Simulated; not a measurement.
# I6TlCs2, PBE: a self-consistent calculation at fixed positions

Program: an electronic-structure code (development build), plane waves with its own PAW datasets. The cell is a known structure type with other elements put in, then strained and with its atoms displaced. It was generated, and needn't be a real material.

## Input

Lengths are in Å, energies in eV and positions fractional. Keys for the starting density, mixing and convergence are left out.

```yaml
crystal:
  lattice:
    - [0.139822, 5.634604, 5.88257]
    - [6.039383, 0.210994, 5.811398]
    - [6.349435, 5.873484, -0.099057]
  atoms:
    - { symbol: I, position: [0.733105, 0.26695, 0.249012] }
    - { symbol: I, position: [0.260742, 0.688743, 0.274949] }
    - { symbol: I, position: [0.235689, 0.747932, 0.784179] }
    - { symbol: I, position: [0.786756, 0.22434, 0.766431] }
    - { symbol: I, position: [0.243813, 0.269612, 0.742541] }
    - { symbol: I, position: [0.781508, 0.69453, 0.249558] }
    - { symbol: Tl, position: [0.008913, 0.01604, 0.996757] }
    - { symbol: Cs, position: [0.232773, 0.250852, 0.237305] }
    - { symbol: Cs, position: [0.782069, 0.774158, 0.744405] }
kpoints:
  mp_grid: { grid: [3, 3, 3], shift: [0.5, 0.0, 0.5] }
magnetization:
  spin_polarized: false
scf:
  occupations: { method: fermi_dirac }
  lower_state_search: "off"
hamiltonian:
  pseudopotentials: { kind: paw }
  xc: pbe
basis:
  ecutwfc: 420
```

## Result

- Free energy: -67869.2364 eV per cell, -7541.0263 eV per atom (its zero depends on the PAW datasets)
- Energy extrapolated to zero smearing: -67869.1109 eV per cell
- Valence electrons: 133
- k-points at the start of the run: 14
- Spin: not polarised

Electrons near each atom are the smooth valence density's integral over a sphere (radii in Å: I 1.40, Tl 1.40, Cs 1.40). The spheres may overlap, only waves up to 11 Å⁻¹ are summed, and the values aren't ionic charges.

| Atom | Electrons |
|---|---|
| I 1 | 15.05 |
| I 2 | 15.02 |
| I 3 | 15.09 |
| I 4 | 15.15 |
| I 5 | 15.08 |
| I 6 | 15.04 |
| Tl 7 | 11.29 |
| Cs 8 | 6.68 |
| Cs 9 | 6.68 |

Long-wave Fourier components of the smooth valence density, as its integral over the cell times exp(-iG·r), in electrons:

| h k l | d, Å | Re | Im |
|---|---|---|---|
| 0 0 1 | 7.033 | 13.5 | -0.01 |
| 1 1 1 | 6.886 | 11.6 | -1.52 |
| 1 0 0 | 6.662 | 19.0 | -1.41 |
| 0 1 0 | 6.564 | -0.04 | -2.74 |
| 0 1 1 | 6.109 | 26.2 | 12.0 |
| 1 1 0 | 5.895 | 26.6 | 3.99 |
| 1 0 1 | 5.636 | 27.7 | 5.66 |
| 1 1 2 | 4.310 | -6.03 | 8.42 |
| 1 0 -1 | 4.303 | -6.17 | -4.71 |
| 1 2 1 | 4.184 | -7.75 | 1.33 |
| 0 1 -1 | 4.080 | -4.26 | -12.9 |
| 2 1 1 | 4.067 | -6.77 | 2.71 |
| 1 -1 0 | 3.993 | -6.44 | 2.85 |
| 0 1 2 | 3.758 | 9.52 | 1.22 |

This state isn't known to be the ground state.
